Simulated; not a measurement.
# Ho2Tl2, PBE: a self-consistent calculation at fixed positions

Program: an electronic-structure code (development build), plane waves with its own PAW datasets. The cell matches entry 1523870 of the Crystallography Open Database, at 1.038 times its volume per atom.

## Input

Lengths are in Å, energies in eV and positions fractional. Keys for the starting density, mixing and convergence are left out.

```yaml
crystal:
  lattice:
    - [3.78232815, 0.0, 0.0]
    - [0.0, 7.5646563, 0.0]
    - [0.0, 0.0, 3.78232815]
  atoms:
    - { symbol: Ho, position: [0.0, 0.0, 0.0], spin: 4.0 }
    - { symbol: Ho, position: [0.0, 0.5, 0.0], spin: -4.0 }
    - { symbol: Tl, position: [0.5, 0.25, 0.5] }
    - { symbol: Tl, position: [0.5, 0.75, 0.5] }
kpoints:
  mp_grid: { grid: [5, 3, 5], shift: [0.5, 0.0, 0.5] }
magnetization:
  spin_polarized: true
scf:
  occupations: { method: gaussian, width: 0.0178 }
hamiltonian:
  pseudopotentials: { kind: paw }
  xc: pbe
basis:
  ecutwfc: 420
```

## Result

- Free energy: -45528.5955 eV per cell, -11382.1489 eV per atom (its zero depends on the PAW datasets)
- Energy extrapolated to zero smearing: -45528.5947 eV per cell
- Valence electrons: 68
- k-points at the start of the run: 38 (the crystal's symmetry wasn't imposed)
- Spin: collinear
- Total spin moment of the cell: about 0.0 μB

Electrons near each atom are the smooth valence density's integral over a sphere (radii in Å: Ho 1.40, Tl 1.40). The spheres may overlap, only waves up to 11 Å⁻¹ are summed, and the values aren't ionic charges. The spin moments are the program's own, from other spheres that don't overlap.

| Atom | Electrons | Spin moment, μB |
|---|---|---|
| Ho 1 | 18.87 | 3.40 |
| Ho 2 | 18.87 | -3.40 |
| Tl 3 | 11.42 | 0.00 |
| Tl 4 | 11.42 | 0.00 |

Long-wave Fourier components of the smooth valence density, as its integral over the cell times exp(-iG·r), in electrons:

| h k l | d, Å | Re | Im |
|---|---|---|---|
| 0 0 1 | 3.782 | 13.8 | 0.00 |
| 0 2 0 | 3.782 | 13.8 | 0.00 |
| 1 0 0 | 3.782 | 13.8 | 0.00 |
| 0 2 1 | 2.675 | 36.9 | 0.00 |
| 0 2 -1 | 2.675 | 36.9 | 0.00 |
| 1 0 1 | 2.675 | 36.9 | 0.00 |
| 1 0 -1 | 2.675 | 36.9 | 0.00 |
| 1 2 0 | 2.675 | 36.9 | 0.00 |
| 1 -2 0 | 2.675 | 36.9 | 0.00 |
| 1 2 1 | 2.184 | 12.2 | 0.00 |
| 1 2 -1 | 2.184 | 12.2 | 0.00 |
| 1 -2 1 | 2.184 | 12.2 | 0.00 |
| 1 -2 -1 | 2.184 | 12.2 | 0.00 |
| 0 0 2 | 1.891 | 24.3 | 0.00 |

This state isn't known to be the ground state. An open f shell has many self-consistent states, and a run often ends in a higher one.
